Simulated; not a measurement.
# CaPb3, PBE: a self-consistent calculation at fixed positions

Program: an electronic-structure code (development build), plane waves with its own PAW datasets. The cell is a slab in vacuum. It was generated, and needn't be a real material.

## Input

Lengths are in Å, energies in eV and positions fractional. Keys for the starting density, mixing and convergence are left out.

```yaml
crystal:
  lattice:
    - [4.742471, 0.0, 0.0]
    - [-0.144931, -4.944346, 0.0]
    - [0.0, 0.0, 14.26076]
  atoms:
    - { symbol: Ca, position: [0.012059, 0.0104, 0.084085] }
    - { symbol: Pb, position: [0.51549, 0.001217, 0.25985] }
    - { symbol: Pb, position: [0.040493, 0.540276, 0.244565] }
    - { symbol: Pb, position: [0.535362, 0.501531, 0.08452] }
kpoints:
  mp_grid: { grid: [4, 4, 1], shift: [0.0, 0.5, 0.0] }
magnetization:
  spin_polarized: false
scf:
  occupations: { method: gaussian, width: 0.0302 }
  lower_state_search: "off"
hamiltonian:
  pseudopotentials: { kind: paw }
  xc: pbe
basis:
  ecutwfc: 420
```

## Result

- Free energy: -37536.1308 eV per cell, -9384.0327 eV per atom (its zero depends on the PAW datasets)
- Energy extrapolated to zero smearing: -37536.1308 eV per cell
- Valence electrons: 52
- k-points at the start of the run: 8
- Spin: not polarised

Electrons near each atom are the smooth valence density's integral over a sphere (radii in Å: Ca 1.40, Pb 1.40). The spheres may overlap, only waves up to 11 Å⁻¹ are summed, and the values aren't ionic charges.

| Atom | Electrons |
|---|---|
| Ca 1 | 8.38 |
| Pb 2 | 11.95 |
| Pb 3 | 12.01 |
| Pb 4 | 12.04 |

Long-wave Fourier components of the smooth valence density, as its integral over the cell times exp(-iG·r), in electrons:

| h k l | d, Å | Re | Im |
|---|---|---|---|
| 0 0 1 | 14.261 | 19.6 | -38.8 |
| 0 0 2 | 7.130 | -14.3 | -17.7 |
| 0 1 0 | 4.944 | -3.02 | 2.23 |
| 0 0 3 | 4.754 | 0.36 | 2.71 |
| 1 0 0 | 4.740 | -3.27 | 0.16 |
| 0 1 1 | 4.671 | -1.45 | 1.04 |
| 0 1 -1 | 4.671 | -6.14 | -1.46 |
| 1 0 1 | 4.498 | -2.35 | 2.97 |
| 1 0 -1 | 4.498 | -0.90 | -0.23 |
| 0 1 2 | 4.063 | -1.84 | 1.74 |
| 0 1 -2 | 4.063 | -1.61 | -6.75 |
| 1 0 2 | 3.948 | -0.08 | 2.70 |
| 1 0 -2 | 3.948 | -2.31 | 1.83 |
| 0 0 4 | 3.565 | 9.14 | -14.0 |

This state isn't known to be the ground state.
